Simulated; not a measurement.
# Rb4P5Sb, r2SCAN: a self-consistent calculation at fixed positions

Program: an electronic-structure code (development build), plane waves with its own PAW datasets. The cell is a crystal's, with a point defect. It was generated, and needn't be a real material.

## Input

Lengths are in Å, energies in eV and positions fractional. Keys for the starting density, mixing and convergence are left out.

```yaml
crystal:
  lattice:
    - [-4.949045, 0.012652, 4.623696]
    - [4.947403, -0.015916, 4.62194]
    - [-0.022495, 7.517293, 4.620169]
  atoms:
    - { symbol: Rb, position: [0.730624, 0.289417, 0.010228] }
    - { symbol: Rb, position: [0.282981, 0.737416, 0.998946] }
    - { symbol: Rb, position: [0.739478, 0.246212, 0.502095] }
    - { symbol: Rb, position: [0.235434, 0.747705, 0.519176] }
    - { symbol: P, position: [0.125685, 0.107172, 0.155549] }
    - { symbol: P, position: [0.294559, 0.276433, 0.853684] }
    - { symbol: Sb, position: [0.870731, 0.883421, 0.853381] }
    - { symbol: P, position: [0.72332, 0.73352, 0.137152] }
    - { symbol: P, position: [0.844981, 0.833984, 0.299921] }
    - { symbol: P, position: [0.155945, 0.133988, 0.704254] }
kpoints:
  mp_grid: { grid: [3, 3, 3], shift: [0.5, 0.0, 0.5] }
magnetization:
  spin_polarized: false
scf:
  occupations: { method: fermi_dirac }
  lower_state_search: "off"
hamiltonian:
  pseudopotentials: { kind: paw }
  xc: r2scan
total_charge: -1
basis:
  ecutwfc: 500
```

## Result

- Free energy: -23403.7527 eV per cell, -2340.3753 eV per atom (its zero depends on the PAW datasets)
- Energy extrapolated to zero smearing: -23403.6603 eV per cell
- Valence electrons: 77
- k-points at the start of the run: 14
- Spin: not polarised

Electrons near each atom are the smooth valence density's integral over a sphere (radii in Å: Rb 1.40, P 1.39, Sb 1.40). The spheres may overlap, only waves up to 11 Å⁻¹ are summed, and the values aren't ionic charges.

| Atom | Electrons |
|---|---|
| Rb 1 | 7.49 |
| Rb 2 | 7.50 |
| Rb 3 | 7.47 |
| Rb 4 | 7.48 |
| P 5 | 4.63 |
| P 6 | 4.53 |
| Sb 7 | 13.82 |
| P 8 | 5.00 |
| P 9 | 4.70 |
| P 10 | 4.92 |

Long-wave Fourier components of the smooth valence density, as its integral over the cell times exp(-iG·r), in electrons:

| h k l | d, Å | Re | Im |
|---|---|---|---|
| 0 0 1 | 7.519 | 13.6 | 8.03 |
| 0 1 0 | 6.172 | 14.2 | 6.89 |
| 1 0 1 | 6.171 | 5.80 | 8.77 |
| 1 0 0 | 6.156 | 12.3 | 6.73 |
| 0 1 1 | 6.152 | 5.23 | 9.71 |
| 1 -1 0 | 4.948 | 4.56 | -1.61 |
| 1 1 1 | 4.623 | -11.2 | 3.78 |
| 1 -1 1 | 4.144 | 10.2 | 6.68 |
| 1 -1 -1 | 4.122 | 11.0 | -5.33 |
| 0 1 -1 | 4.034 | 2.11 | -1.36 |
| 1 0 2 | 4.032 | -14.1 | 4.34 |
| 1 0 -1 | 4.019 | -0.07 | -0.28 |
| 0 1 2 | 4.017 | -12.8 | 4.40 |
| 1 1 0 | 3.939 | 15.0 | 7.82 |

This state isn't known to be the ground state.
